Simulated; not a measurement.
# Ho2H4, PBE: a self-consistent calculation at fixed positions

Program: an electronic-structure code (development build), plane waves with its own PAW datasets. The cell is a known structure type with other elements put in, at an estimated volume. It was generated, and needn't be a real material.

## Input

Lengths are in Å, energies in eV and positions fractional. Keys for the starting density, mixing and convergence are left out.

```yaml
crystal:
  lattice:
    - [0.0, 3.93854919, 0.0]
    - [1.96927459, -1.96927459, 2.41596409]
    - [-3.93854919, 0.0, 4.83192819]
  atoms:
    - { symbol: Ho, position: [0.0, 0.0, 0.0], spin: 4.0 }
    - { symbol: Ho, position: [0.5, 0.0, 0.5], spin: -4.0 }
    - { symbol: H, position: [0.125, 0.25, 0.625] }
    - { symbol: H, position: [0.625, 0.25, 0.125] }
    - { symbol: H, position: [0.375, 0.75, 0.875] }
    - { symbol: H, position: [0.875, 0.75, 0.375] }
kpoints:
  mp_grid: { grid: [5, 6, 3], shift: [0.5, 0.5, 0.5] }
magnetization:
  spin_polarized: true
scf:
  occupations: { method: cold, width: 0.2982 }
hamiltonian:
  pseudopotentials: { kind: paw }
  xc: pbe
basis:
  ecutwfc: 420
```

## Result

- Free energy: -22705.8017 eV per cell, -3784.3003 eV per atom (its zero depends on the PAW datasets)
- Energy extrapolated to zero smearing: -22705.7919 eV per cell
- Valence electrons: 46
- k-points at the start of the run: 45
- Spin: collinear
- Total spin moment of the cell: about 0.0 μB

Electrons near each atom are the smooth valence density's integral over a sphere (radii in Å: Ho 1.40, H 0.66). The spheres may overlap, only waves up to 11 Å⁻¹ are summed, and the values aren't ionic charges. The spin moments are the program's own, from other spheres that don't overlap.

| Atom | Electrons | Spin moment, μB |
|---|---|---|
| Ho 1 | 18.85 | 3.56 |
| Ho 2 | 18.85 | -3.56 |
| H 3 | 0.68 | 0.00 |
| H 4 | 0.68 | 0.00 |
| H 5 | 0.68 | 0.00 |
| H 6 | 0.68 | 0.00 |

Long-wave Fourier components of the smooth valence density, as the integral over the cell of the density times exp(-iG·r), in electrons:

| h k l | d, Å | Re | Im |
|---|---|---|---|
| 0 0 2 | 3.053 | 27.3 | 0.00 |
| 1 0 1 | 3.053 | 27.3 | 0.00 |
| 1 -1 -1 | 3.053 | 27.3 | 0.00 |
| 0 1 0 | 3.053 | 27.3 | 0.00 |
| 1 0 -1 | 2.785 | 22.7 | 0.00 |
| 1 -1 1 | 2.785 | 22.7 | 0.00 |
| 0 1 2 | 2.416 | 20.4 | 0.00 |
| 2 -1 0 | 1.969 | 20.3 | 0.00 |
| 0 1 -2 | 1.969 | 20.3 | 0.00 |
| 1 0 3 | 1.825 | 18.3 | 0.00 |
| 1 -1 -3 | 1.825 | 18.3 | 0.00 |
| 1 1 1 | 1.825 | 18.3 | 0.00 |
| 1 -2 -1 | 1.825 | 18.3 | 0.00 |
| 2 -1 2 | 1.655 | 14.3 | 0.00 |

This state isn't known to be the ground state. An open f shell has many self-consistent states, and a run often ends in a higher one.
